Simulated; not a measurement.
# Hg2Cl2Se2, PBE: a self-consistent calculation at fixed positions

Program: an electronic-structure code (development build), plane waves with its own PAW datasets. The cell is a known structure type with other elements put in, at an estimated volume. It was generated, and needn't be a real material.

## Input

Lengths are in Å, energies in eV and positions fractional. Keys for the starting density, mixing and convergence are left out.

```yaml
crystal:
  lattice:
    - [6.252787, 0.0, 0.0]
    - [0.0, 4.285618, 0.0]
    - [-0.20314, 0.0, 8.749536]
  atoms:
    - { symbol: Hg, position: [0.049, 0.25, 0.202] }
    - { symbol: Hg, position: [0.951, 0.75, 0.798] }
    - { symbol: Cl, position: [0.737, 0.25, 0.027] }
    - { symbol: Cl, position: [0.263, 0.75, 0.973] }
    - { symbol: Se, position: [0.351, 0.25, 0.364] }
    - { symbol: Se, position: [0.649, 0.75, 0.636] }
kpoints:
  mp_grid: { grid: [3, 4, 2], shift: [0.5, 0.0, 0.0] }
magnetization:
  spin_polarized: false
scf:
  occupations: { method: fermi_dirac }
  lower_state_search: "off"
hamiltonian:
  pseudopotentials: { kind: paw }
  xc: pbe
basis:
  ecutwfc: 420
```

## Result

- Free energy: -40723.7537 eV per cell, -6787.2923 eV per atom (its zero depends on the PAW datasets)
- Energy extrapolated to zero smearing: -40723.6246 eV per cell
- Valence electrons: 86
- k-points at the start of the run: 12
- Spin: not polarised

Electrons near each atom are the smooth valence density's integral over a sphere (radii in Å: Hg 1.40, Cl 1.28, Se 1.40). The spheres may overlap, only waves up to 11 Å⁻¹ are summed, and the values aren't ionic charges.

| Atom | Electrons |
|---|---|
| Hg 1 | 18.59 |
| Hg 2 | 18.59 |
| Cl 3 | 6.14 |
| Cl 4 | 6.14 |
| Se 5 | 14.82 |
| Se 6 | 14.82 |

Long-wave Fourier components of the smooth valence density, as its integral over the cell times exp(-iG·r), in electrons:

| h k l | d, Å | Re | Im |
|---|---|---|---|
| 0 0 1 | 8.749 | 4.01 | 0.00 |
| 1 0 0 | 6.251 | 15.4 | 0.00 |
| 1 0 -1 | 5.143 | 43.7 | 0.00 |
| 1 0 1 | 5.031 | -5.33 | 0.00 |
| 0 0 2 | 4.375 | -19.8 | 0.00 |
| 0 1 1 | 3.849 | -48.4 | 0.00 |
| 0 1 -1 | 3.849 | 48.4 | 0.00 |
| 1 0 -2 | 3.624 | -38.2 | 0.00 |
| 1 0 2 | 3.546 | -3.51 | 0.00 |
| 1 1 0 | 3.535 | -19.2 | 0.00 |
| 1 -1 0 | 3.535 | 19.2 | 0.00 |
| 1 1 -1 | 3.292 | 31.4 | 0.00 |
| 1 -1 -1 | 3.292 | -31.4 | 0.00 |
| 1 1 1 | 3.263 | 3.34 | 0.00 |

This state isn't known to be the ground state.
